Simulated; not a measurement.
# Co4As4Se4, r2SCAN: a self-consistent calculation at fixed positions

Program: an electronic-structure code (development build), plane waves with its own PAW datasets. The cell is a known structure type with other elements put in, at an estimated volume. It was generated, and needn't be a real material.

## Input

Lengths are in Å, energies in eV and positions fractional. Keys for the starting density, mixing and convergence are left out.

```yaml
crystal:
  lattice:
    - [5.754772, 0.0, 0.0]
    - [0.0, 5.749627, 0.0]
    - [0.0, 0.0, 5.729044]
  atoms:
    - { symbol: Co, position: [0.9955, 0.2596, 0.0] }
    - { symbol: Co, position: [0.0045, 0.7404, 0.5] }
    - { symbol: Co, position: [0.5045, 0.2596, 0.5] }
    - { symbol: Co, position: [0.4955, 0.7404, 0.0] }
    - { symbol: As, position: [0.3845, 0.6314, 0.3809] }
    - { symbol: As, position: [0.6155, 0.3686, 0.8809] }
    - { symbol: As, position: [0.1155, 0.6314, 0.8809] }
    - { symbol: As, position: [0.8845, 0.3686, 0.3809] }
    - { symbol: Se, position: [0.6195, 0.8694, 0.6168] }
    - { symbol: Se, position: [0.3805, 0.1306, 0.1168] }
    - { symbol: Se, position: [0.8805, 0.8694, 0.1168] }
    - { symbol: Se, position: [0.1195, 0.1306, 0.6168] }
kpoints:
  mp_grid: { grid: [3, 3, 3], shift: [0.0, 0.0, 0.5] }
magnetization:
  spin_polarized: false
scf:
  occupations: { method: fermi_dirac }
  lower_state_search: "off"
hamiltonian:
  pseudopotentials: { kind: paw }
  xc: r2scan
basis:
  ecutwfc: 500
```

## Result

- Free energy: -61901.2227 eV per cell, -5158.4352 eV per atom (its zero depends on the PAW datasets)
- Energy extrapolated to zero smearing: -61901.2205 eV per cell
- Valence electrons: 192
- k-points at the start of the run: 8
- Spin: not polarised

Electrons near each atom are the smooth valence density's integral over a sphere (radii in Å: Co 1.39, As 1.40, Se 1.40). The spheres may overlap, only waves up to 11 Å⁻¹ are summed, and the values aren't ionic charges.

| Atom | Electrons |
|---|---|
| Co 1 | 17.09 |
| Co 2 | 17.09 |
| Co 3 | 17.09 |
| Co 4 | 17.09 |
| As 5 | 14.31 |
| As 6 | 14.31 |
| As 7 | 14.31 |
| As 8 | 14.31 |
| Se 9 | 15.27 |
| Se 10 | 15.27 |
| Se 11 | 15.27 |
| Se 12 | 15.27 |

Long-wave Fourier components of the smooth valence density, as the integral over the cell of the density times exp(-iG·r), in electrons:

| h k l | d, Å | Re | Im |
|---|---|---|---|
| 0 1 0 | 5.750 | -1.02 | 0.00 |
| 1 1 0 | 4.067 | -0.68 | 0.00 |
| 1 -1 0 | 4.067 | 0.68 | 0.00 |
| 1 1 1 | 3.317 | 0.54 | -17.5 |
| 1 1 -1 | 3.317 | -0.54 | -17.5 |
| 1 -1 1 | 3.317 | -0.54 | 17.5 |
| 1 -1 -1 | 3.317 | 0.54 | 17.5 |
| 2 0 0 | 2.877 | 57.0 | 0.00 |
| 0 2 0 | 2.875 | -55.2 | 0.00 |
| 0 0 2 | 2.865 | 56.6 | -3.20 |
| 2 1 0 | 2.573 | -3.98 | 0.00 |
| 2 -1 0 | 2.573 | -3.98 | 0.00 |
| 1 2 0 | 2.572 | -50.5 | 0.00 |
| 1 -2 0 | 2.572 | 50.5 | 0.00 |

This state isn't known to be the ground state. Spin polarisation was switched off, and a magnetic state may lie much lower.
